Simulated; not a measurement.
# TbAu2Ge2, r2SCAN: a self-consistent calculation at fixed positions

Program: an electronic-structure code (development build), plane waves with its own PAW datasets. The cell is a known structure type with other elements put in, then strained and with its atoms displaced. It was generated, and needn't be a real material.

## Input

Lengths are in Å, energies in eV and positions fractional. Keys for the starting density, mixing and convergence are left out.

```yaml
crystal:
  lattice:
    - [-0.058, 4.259168, 0.028482]
    - [4.289061, -0.058, -0.081842]
    - [2.21524, 2.065884, -5.133539]
  atoms:
    - { symbol: Tb, position: [0.954122, 0.98844, 0.086551] }
    - { symbol: Au, position: [0.79419, 0.284535, 0.517584] }
    - { symbol: Au, position: [0.238301, 0.795312, 0.457075] }
    - { symbol: Ge, position: [0.326719, 0.442028, 0.245604] }
    - { symbol: Ge, position: [0.631463, 0.693333, 0.702566] }
kpoints:
  mp_grid: { grid: [5, 5, 4], shift: [0.0, 0.5, 0.5] }
magnetization:
  spin_polarized: false
scf:
  occupations: { method: fermi_dirac }
  lower_state_search: standard
hamiltonian:
  pseudopotentials: { kind: paw }
  xc: r2scan
basis:
  ecutwfc: 500
```

## Result

- Free energy: -44883.7030 eV per cell, -8976.7406 eV per atom (its zero depends on the PAW datasets)
- Energy extrapolated to zero smearing: -44883.6283 eV per cell
- Valence electrons: 85
- k-points at the start of the run: 50
- Spin: not polarised

Electrons near each atom are the smooth valence density's integral over a sphere (radii in Å: Tb 1.40, Au 1.40, Ge 1.40). The spheres may overlap, only waves up to 11 Å⁻¹ are summed, and the values aren't ionic charges.

| Atom | Electrons |
|---|---|
| Tb 1 | 16.93 |
| Au 2 | 18.41 |
| Au 3 | 18.44 |
| Ge 4 | 13.75 |
| Ge 5 | 13.52 |

Long-wave Fourier components of the smooth valence density, as its integral over the cell times exp(-iG·r), in electrons:

| h k l | d, Å | Re | Im |
|---|---|---|---|
| 0 0 1 | 5.104 | -21.0 | -11.1 |
| 0 1 1 | 4.007 | 3.70 | -3.58 |
| 1 0 0 | 3.947 | 5.51 | 1.77 |
| 1 0 1 | 3.912 | -12.3 | -7.98 |
| 0 1 0 | 3.898 | 0.47 | 7.21 |
| 1 -1 0 | 3.062 | 4.75 | 9.28 |
| 1 1 1 | 2.981 | 9.16 | 1.36 |
| 0 1 2 | 2.716 | 14.1 | -10.0 |
| 1 0 -1 | 2.675 | 23.4 | 7.27 |
| 1 -1 -1 | 2.669 | 23.6 | 6.60 |
| 1 0 2 | 2.642 | 30.5 | -0.77 |
| 0 1 -1 | 2.616 | 15.9 | -0.37 |
| 1 1 2 | 2.594 | 23.2 | -10.2 |
| 1 -1 1 | 2.584 | 28.1 | 1.26 |

This state isn't known to be the ground state.
